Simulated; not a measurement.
# K2S8Ce2Si2, PBE: a self-consistent calculation at fixed positions

Program: an electronic-structure code (development build), plane waves with its own PAW datasets. The cell is strained, with displaced atoms. It was generated, and needn't be a real material.

## Input

Lengths are in Å, energies in eV and positions fractional. Keys for the starting density, mixing and convergence are left out.

```yaml
crystal:
  lattice:
    - [6.422246, 0.027035, 0.004626]
    - [0.027328, 6.511975, 0.041558]
    - [-2.568805, 0.041338, 8.159792]
  atoms:
    - { symbol: K, position: [0.710807, 0.209584, 0.939711] }
    - { symbol: K, position: [0.304039, 0.716977, 0.06623] }
    - { symbol: S, position: [0.959187, 0.000971, 0.240172] }
    - { symbol: S, position: [0.013997, 0.460718, 0.735792] }
    - { symbol: S, position: [0.04286, 0.00214, 0.725751] }
    - { symbol: S, position: [0.973419, 0.502928, 0.27301] }
    - { symbol: Ce, position: [0.773284, 0.256643, 0.456044] }
    - { symbol: Ce, position: [0.246861, 0.734345, 0.540103] }
    - { symbol: Si, position: [0.242598, 0.236974, 0.320782] }
    - { symbol: Si, position: [0.76238, 0.738456, 0.699988] }
    - { symbol: S, position: [0.358679, 0.247729, 0.138846] }
    - { symbol: S, position: [0.627108, 0.753292, 0.844297] }
    - { symbol: S, position: [0.413161, 0.262709, 0.548245] }
    - { symbol: S, position: [0.608442, 0.754182, 0.436594] }
kpoints:
  mp_grid: { grid: [3, 3, 3], shift: [0.0, 0.5, 0.5] }
magnetization:
  spin_polarized: false
scf:
  occupations: { method: fermi_dirac }
  lower_state_search: "off"
hamiltonian:
  pseudopotentials: { kind: paw }
  xc: pbe
basis:
  ecutwfc: 420
```

## Result

- Free energy: -24729.5930 eV per cell, -1766.3995 eV per atom (its zero depends on the PAW datasets)
- Energy extrapolated to zero smearing: -24729.2587 eV per cell
- Valence electrons: 98
- k-points at the start of the run: 14
- Spin: not polarised

Electrons near each atom are the smooth valence density's integral over a sphere (radii in Å: K 1.40, S 1.32, Ce 1.40, Si 1.40). The spheres may overlap, only waves up to 11 Å⁻¹ are summed, and the values aren't ionic charges.

| Atom | Electrons |
|---|---|
| K 1 | 7.85 |
| K 2 | 7.83 |
| S 3 | 5.32 |
| S 4 | 5.33 |
| S 5 | 5.30 |
| S 6 | 5.36 |
| Ce 7 | 9.33 |
| Ce 8 | 9.29 |
| Si 9 | 4.40 |
| Si 10 | 4.46 |
| S 11 | 5.57 |
| S 12 | 5.82 |
| S 13 | 5.65 |
| S 14 | 5.43 |

Long-wave Fourier components of the smooth valence density, as its integral over the cell times exp(-iG·r), in electrons:

| h k l | d, Å | Re | Im |
|---|---|---|---|
| 0 0 1 | 8.161 | -12.7 | -0.60 |
| 0 1 0 | 6.511 | -0.87 | -1.24 |
| 1 0 0 | 6.127 | 2.64 | 0.69 |
| 1 0 -1 | 5.806 | 2.64 | 0.07 |
| 0 1 1 | 5.122 | -4.22 | 0.75 |
| 0 1 -1 | 5.059 | 8.95 | -0.74 |
| 1 1 0 | 4.489 | 11.6 | 0.40 |
| 1 -1 0 | 4.436 | -11.5 | 5.29 |
| 1 1 -1 | 4.338 | -2.02 | 2.94 |
| 1 -1 -1 | 4.329 | 1.53 | 2.37 |
| 1 0 1 | 4.318 | -7.91 | -0.11 |
| 0 0 2 | 4.081 | 6.30 | -0.61 |
| 1 0 -2 | 3.993 | 1.76 | -0.28 |
| 1 1 1 | 3.624 | 2.30 | 1.85 |

This state isn't known to be the ground state.
